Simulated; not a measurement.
# Ba2YMo3O7, r2SCAN: a self-consistent calculation at fixed positions

Program: an electronic-structure code (development build), plane waves with its own PAW datasets. The cell is a known structure type with other elements put in, at an estimated volume. It was generated, and needn't be a real material.

## Input

Lengths are in Å, energies in eV and positions fractional. Keys for the starting density, mixing and convergence are left out.

```yaml
crystal:
  lattice:
    - [3.8685269, 0.0, 0.0]
    - [0.0, 3.93445733, 0.0]
    - [0.0, 0.0, 11.82514723]
  atoms:
    - { symbol: Ba, position: [0.5, 0.5, 0.1839] }
    - { symbol: Ba, position: [0.5, 0.5, 0.8161] }
    - { symbol: "Y", position: [0.5, 0.5, 0.5] }
    - { symbol: Mo, position: [0.0, 0.0, 0.0] }
    - { symbol: Mo, position: [0.0, 0.0, 0.3547] }
    - { symbol: Mo, position: [0.0, 0.0, 0.6453] }
    - { symbol: O, position: [0.0, 0.0, 0.1581] }
    - { symbol: O, position: [0.0, 0.0, 0.8419] }
    - { symbol: O, position: [0.5, 0.0, 0.3779] }
    - { symbol: O, position: [0.5, 0.0, 0.6221] }
    - { symbol: O, position: [0.0, 0.5, 0.3776] }
    - { symbol: O, position: [0.0, 0.5, 0.6224] }
    - { symbol: O, position: [0.0, 0.5, 0.0] }
kpoints:
  mp_grid: { grid: [5, 5, 2], shift: [0.0, 0.0, 0.5] }
magnetization:
  spin_polarized: false
scf:
  occupations: { method: fermi_dirac, width: 0.0338 }
  lower_state_search: "off"
hamiltonian:
  pseudopotentials: { kind: paw }
  xc: r2scan
basis:
  ecutwfc: 500
```

## Result

- Free energy: -34681.2057 eV per cell, -2667.7851 eV per atom (its zero depends on the PAW datasets)
- Energy extrapolated to zero smearing: -34681.1908 eV per cell
- Valence electrons: 115
- k-points at the start of the run: 9
- Spin: not polarised

Electrons near each atom are the smooth valence density's integral over a sphere (radii in Å: Ba 1.40, Y 1.40, Mo 1.40, O 0.95). The spheres may overlap, only waves up to 11 Å⁻¹ are summed, and the values aren't ionic charges.

| Atom | Electrons |
|---|---|
| Ba 1 | 7.45 |
| Ba 2 | 7.45 |
| Y 3 | 8.92 |
| Mo 4 | 13.44 |
| Mo 5 | 13.29 |
| Mo 6 | 13.29 |
| O 7 | 5.77 |
| O 8 | 5.77 |
| O 9 | 5.86 |
| O 10 | 5.86 |
| O 11 | 5.83 |
| O 12 | 5.83 |
| O 13 | 5.79 |

Long-wave Fourier components of the smooth valence density, as its integral over the cell times exp(-iG·r), in electrons:

| h k l | d, Å | Re | Im |
|---|---|---|---|
| 0 0 1 | 11.825 | -10.5 | 0.00 |
| 0 0 2 | 5.913 | 6.69 | 0.00 |
| 0 0 3 | 3.942 | 19.4 | 0.00 |
| 0 1 0 | 3.934 | 17.3 | 0.00 |
| 1 0 0 | 3.869 | 27.0 | 0.00 |
| 0 1 1 | 3.733 | 0.89 | 0.00 |
| 0 1 -1 | 3.733 | 0.89 | 0.00 |
| 1 0 1 | 3.677 | 10.6 | 0.00 |
| 1 0 -1 | 3.677 | 10.6 | 0.00 |
| 0 1 2 | 3.276 | -4.61 | 0.00 |
| 0 1 -2 | 3.276 | -4.61 | 0.00 |
| 1 0 2 | 3.237 | 4.44 | 0.00 |
| 1 0 -2 | 3.237 | 4.44 | 0.00 |
| 0 0 4 | 2.956 | -19.9 | 0.00 |

This state isn't known to be the ground state.
